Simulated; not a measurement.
# Si2Dy2Al3, PBE: a self-consistent calculation at fixed positions

Program: an electronic-structure code (development build), plane waves with its own PAW datasets. The cell is strained, with displaced atoms. It was generated, and needn't be a real material.

## Input

Lengths are in Å, energies in eV and positions fractional. Keys for the starting density, mixing and convergence are left out.

```yaml
crystal:
  lattice:
    - [-0.049461, 4.007552, -0.004125]
    - [5.184025, -2.066057, 0.045762]
    - [1.226073, -0.008859, -6.40189]
  atoms:
    - { symbol: Si, position: [0.079939, 0.167966, 0.369457] }
    - { symbol: Si, position: [0.904327, 0.818398, 0.637317] }
    - { symbol: Dy, position: [0.624358, 0.236014, 0.67339] }
    - { symbol: Dy, position: [0.382172, 0.767123, 0.327861] }
    - { symbol: Al, position: [0.014421, 0.99392, 0.020928] }
    - { symbol: Al, position: [0.328096, 0.614341, 0.891096] }
    - { symbol: Al, position: [0.700439, 0.392631, 0.147556] }
kpoints:
  mp_grid: { grid: [5, 4, 3], shift: [0.5, 0.5, 0.5] }
magnetization:
  spin_polarized: false
scf:
  occupations: { method: fermi_dirac }
  lower_state_search: "off"
hamiltonian:
  pseudopotentials: { kind: paw }
  xc: pbe
basis:
  ecutwfc: 420
```

## Result

- Free energy: -24091.1011 eV per cell, -3441.5859 eV per atom (its zero depends on the PAW datasets)
- Energy extrapolated to zero smearing: -24090.3571 eV per cell
- Valence electrons: 57
- k-points at the start of the run: 30
- Spin: not polarised

Electrons near each atom are the smooth valence density's integral over a sphere (radii in Å: Si 1.40, Dy 1.40, Al 1.40). The spheres may overlap, only waves up to 11 Å⁻¹ are summed, and the values aren't ionic charges.

| Atom | Electrons |
|---|---|
| Si 1 | 3.63 |
| Si 2 | 3.54 |
| Dy 3 | 17.99 |
| Dy 4 | 18.06 |
| Al 5 | 2.09 |
| Al 6 | 2.07 |
| Al 7 | 2.11 |

Long-wave Fourier components of the smooth valence density, as its integral over the cell times exp(-iG·r), in electrons:

| h k l | d, Å | Re | Im |
|---|---|---|---|
| 0 0 1 | 6.412 | -15.6 | -0.51 |
| 0 1 0 | 5.074 | 4.73 | 0.22 |
| 0 1 1 | 4.381 | 20.5 | -0.18 |
| 1 -1 0 | 3.758 | -18.5 | 0.16 |
| 1 0 0 | 3.696 | -17.7 | 0.56 |
| 0 1 -1 | 3.671 | -24.6 | 0.40 |
| 1 -1 -1 | 3.338 | -7.41 | 0.00 |
| 1 0 1 | 3.299 | -8.79 | -0.21 |
| 0 0 2 | 3.206 | -14.7 | -0.05 |
| 1 -1 1 | 3.154 | 23.4 | -0.29 |
| 1 0 -1 | 3.113 | 23.6 | -0.46 |
| 0 1 2 | 2.961 | -20.3 | 0.44 |
| 1 -2 0 | 2.616 | 13.5 | -0.04 |
| 1 1 0 | 2.554 | 14.0 | -0.48 |

This state isn't known to be the ground state.
